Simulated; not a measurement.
# Cs2Tm2Zn2Te6, PBE: a self-consistent calculation at fixed positions

Program: an electronic-structure code (development build), plane waves with its own PAW datasets. The cell is strained, with displaced atoms. It was generated, and needn't be a real material.

## Input

Lengths are in Å, energies in eV and positions fractional. Keys for the starting density, mixing and convergence are left out.

```yaml
crystal:
  lattice:
    - [4.193724, 0.038302, 0.033934]
    - [2.023237, -8.513242, -0.017411]
    - [-0.089893, -0.047378, -11.15086]
  atoms:
    - { symbol: Cs, position: [0.749697, 0.487616, 0.763896] }
    - { symbol: Cs, position: [0.249775, 0.502477, 0.256285] }
    - { symbol: Tm, position: [0.01029, 0.013732, 0.003479] }
    - { symbol: Tm, position: [0.015221, 0.014815, 0.503537] }
    - { symbol: Zn, position: [0.45432, 0.087405, 0.754076] }
    - { symbol: Zn, position: [0.530135, 0.899701, 0.250839] }
    - { symbol: Te, position: [0.348118, 0.231089, 0.951246] }
    - { symbol: Te, position: [0.694168, 0.752006, 0.45295] }
    - { symbol: Te, position: [0.604068, 0.743679, 0.050654] }
    - { symbol: Te, position: [0.397324, 0.221055, 0.558839] }
    - { symbol: Te, position: [0.046482, 0.881552, 0.732541] }
    - { symbol: Te, position: [0.946537, 0.097501, 0.26322] }
kpoints:
  mp_grid: { grid: [5, 2, 2], shift: [0.5, 0.0, 0.5] }
magnetization:
  spin_polarized: false
scf:
  occupations: { method: fermi_dirac }
  lower_state_search: "off"
hamiltonian:
  pseudopotentials: { kind: paw }
  xc: pbe
basis:
  ecutwfc: 420
```

## Result

- Free energy: -85692.3932 eV per cell, -7141.0328 eV per atom (its zero depends on the PAW datasets)
- Energy extrapolated to zero smearing: -85691.9701 eV per cell
- Valence electrons: 184
- k-points at the start of the run: 10
- Spin: not polarised

Electrons near each atom are the smooth valence density's integral over a sphere (radii in Å: Cs 1.40, Tm 1.40, Zn 1.40, Te 1.40). The spheres may overlap, only waves up to 11 Å⁻¹ are summed, and the values aren't ionic charges.

| Atom | Electrons |
|---|---|
| Cs 1 | 6.70 |
| Cs 2 | 6.71 |
| Tm 3 | 20.91 |
| Tm 4 | 21.07 |
| Zn 5 | 11.40 |
| Zn 6 | 11.30 |
| Te 7 | 14.33 |
| Te 8 | 14.18 |
| Te 9 | 14.20 |
| Te 10 | 14.35 |
| Te 11 | 14.21 |
| Te 12 | 14.27 |

Long-wave Fourier components of the smooth valence density, as its integral over the cell times exp(-iG·r), in electrons:

| h k l | d, Å | Re | Im |
|---|---|---|---|
| 0 0 1 | 11.149 | -2.11 | 0.83 |
| 0 1 0 | 8.531 | 73.7 | -1.68 |
| 0 1 1 | 6.802 | 9.37 | -0.06 |
| 0 1 -1 | 6.749 | -16.9 | -1.91 |
| 0 0 2 | 5.575 | 23.3 | -2.08 |
| 0 1 2 | 4.684 | 18.0 | -6.92 |
| 0 1 -2 | 4.650 | 12.9 | -0.65 |
| 0 2 0 | 4.266 | 11.8 | -12.5 |
| 1 0 0 | 4.088 | 10.3 | -1.84 |
| 1 1 0 | 4.055 | 3.30 | -5.80 |
| 0 2 1 | 3.995 | -4.23 | -2.16 |
| 0 2 -1 | 3.973 | 2.85 | 1.70 |
| 1 0 -1 | 3.861 | -18.0 | -4.06 |
| 1 1 -1 | 3.828 | 14.2 | -5.43 |

This state isn't known to be the ground state.
